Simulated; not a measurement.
# Si2V6, PBE0: a self-consistent calculation at fixed positions

Program: an electronic-structure code (development build), plane waves with its own PAW datasets. The cell matches entry 1541093 of the Crystallography Open Database, at 0.977 times its volume per atom.

## Input

Lengths are in Å, energies in eV and positions fractional. Keys for the starting density, mixing and convergence are left out.

```yaml
crystal:
  lattice:
    - [4.689091, 0.0, 0.0]
    - [0.0, 4.689091, 0.0]
    - [0.0, 0.0, 4.689091]
  atoms:
    - { symbol: Si, position: [0.0, 0.0, 0.0] }
    - { symbol: Si, position: [0.5, 0.5, 0.5] }
    - { symbol: V, position: [0.25, 0.0, 0.5] }
    - { symbol: V, position: [0.5, 0.75, 0.0] }
    - { symbol: V, position: [0.75, 0.0, 0.5] }
    - { symbol: V, position: [0.5, 0.25, 0.0] }
    - { symbol: V, position: [0.0, 0.5, 0.75] }
    - { symbol: V, position: [0.0, 0.5, 0.25] }
kpoints:
  mp_grid: { grid: [2, 2, 2], shift: [0, 0, 0] }
magnetization:
  spin_polarized: false
scf:
  occupations: { method: fermi_dirac }
hamiltonian:
  pseudopotentials: { kind: paw }
  xc: pbe0
basis:
  ecutwfc: 420
```

## Result

The hybrid ran on the mesh above. Its free energy and density were then corrected to a 4×4×4 mesh, by adding the change that a PBE run showed between the two meshes.

- Free energy: -18743.7842 eV per cell, -2342.9730 eV per atom (its zero depends on the PAW datasets)
- Valence electrons: 86
- k-points at the start of the run: 4
- Spin: not polarised

Electrons near each atom are the smooth valence density's integral over a sphere (radii in Å: Si 1.40, V 1.40). The spheres may overlap, only waves up to 11 Å⁻¹ are summed, and the values aren't ionic charges.

| Atom | Electrons |
|---|---|
| Si 1 | 3.86 |
| Si 2 | 3.86 |
| V 3 | 12.61 |
| V 4 | 12.61 |
| V 5 | 12.61 |
| V 6 | 12.61 |
| V 7 | 12.61 |
| V 8 | 12.61 |

Long-wave Fourier components of the smooth valence density, as its integral over the cell times exp(-iG·r), in electrons:

| h k l | d, Å | Re | Im |
|---|---|---|---|
| 0 1 1 | 3.316 | -15.1 | 0.00 |
| 0 1 -1 | 3.316 | -15.1 | 0.00 |
| 1 0 1 | 3.316 | -15.1 | 0.00 |
| 1 0 -1 | 3.316 | -15.1 | 0.00 |
| 1 1 0 | 3.316 | -15.1 | 0.00 |
| 1 -1 0 | 3.316 | -15.1 | 0.00 |
| 0 0 2 | 2.345 | 14.3 | 0.00 |
| 0 2 0 | 2.345 | 14.3 | 0.00 |
| 2 0 0 | 2.345 | 14.3 | 0.00 |
| 0 1 2 | 2.097 | 23.6 | 0.00 |
| 0 1 -2 | 2.097 | 23.6 | 0.00 |
| 0 2 1 | 2.097 | -23.6 | 0.00 |
| 0 2 -1 | 2.097 | -23.6 | 0.00 |
| 1 0 2 | 2.097 | -23.6 | 0.00 |

This state isn't known to be the ground state.
